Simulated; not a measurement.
# Ca2Ir2O6, PBE: a self-consistent calculation at fixed positions

Program: an electronic-structure code (development build), plane waves with its own PAW datasets. The cell is strained, with displaced atoms. It was generated, and needn't be a real material.

## Input

Lengths are in Å, energies in eV and positions fractional. Keys for the starting density, mixing and convergence are left out.

```yaml
crystal:
  lattice:
    - [3.118556, -0.013343, -0.03048]
    - [1.580203, -4.864408, -0.043741]
    - [0.070731, -0.042175, -7.063211]
  atoms:
    - { symbol: Ca, position: [0.708382, 0.524386, 0.760223] }
    - { symbol: Ca, position: [0.27218, 0.501446, 0.268635] }
    - { symbol: Ir, position: [0.036303, 0.998454, 0.002591] }
    - { symbol: Ir, position: [0.991511, 0.974017, 0.514165] }
    - { symbol: O, position: [0.058416, 0.847601, 0.76694] }
    - { symbol: O, position: [0.947299, 0.14434, 0.234319] }
    - { symbol: O, position: [0.359683, 0.241717, 0.552475] }
    - { symbol: O, position: [0.637779, 0.721986, 0.048892] }
    - { symbol: O, position: [0.620729, 0.744962, 0.451725] }
    - { symbol: O, position: [0.354908, 0.267065, 0.931168] }
kpoints:
  mp_grid: { grid: [6, 4, 3], shift: [0.5, 0.0, 0.0] }
magnetization:
  spin_polarized: false
scf:
  occupations: { method: fermi_dirac, width: 0.0147 }
  lower_state_search: "off"
hamiltonian:
  pseudopotentials: { kind: paw }
  xc: pbe
basis:
  ecutwfc: 420
```

## Result

- Free energy: -30909.0792 eV per cell, -3090.9079 eV per atom (its zero depends on the PAW datasets)
- Energy extrapolated to zero smearing: -30909.0783 eV per cell
- Valence electrons: 90
- k-points at the start of the run: 36
- Spin: not polarised

Electrons near each atom are the smooth valence density's integral over a sphere (radii in Å: Ca 1.40, Ir 1.40, O 0.95). The spheres may overlap, only waves up to 11 Å⁻¹ are summed, and the values aren't ionic charges.

| Atom | Electrons |
|---|---|
| Ca 1 | 8.86 |
| Ca 2 | 8.74 |
| Ir 3 | 16.95 |
| Ir 4 | 16.67 |
| O 5 | 5.94 |
| O 6 | 5.84 |
| O 7 | 5.71 |
| O 8 | 5.72 |
| O 9 | 5.81 |
| O 10 | 5.70 |

Long-wave Fourier components of the smooth valence density, as its integral over the cell times exp(-iG·r), in electrons:

| h k l | d, Å | Re | Im |
|---|---|---|---|
| 0 0 1 | 7.062 | 0.54 | 1.94 |
| 0 1 0 | 4.857 | 16.4 | 3.63 |
| 0 1 1 | 4.024 | -2.71 | -0.74 |
| 0 1 -1 | 3.980 | 2.13 | -2.46 |
| 0 0 2 | 3.531 | 15.1 | 0.75 |
| 1 1 0 | 2.976 | 15.3 | -0.99 |
| 1 0 0 | 2.962 | 13.6 | -2.48 |
| 0 1 2 | 2.872 | 22.5 | -2.57 |
| 0 1 -2 | 2.840 | 23.5 | 5.43 |
| 1 1 1 | 2.765 | 2.81 | -4.99 |
| 1 0 1 | 2.746 | -2.03 | -1.46 |
| 1 1 -1 | 2.721 | -0.32 | -4.25 |
| 1 0 -1 | 2.716 | 4.14 | -0.99 |
| 0 2 0 | 2.429 | 6.90 | -0.10 |

This state isn't known to be the ground state.
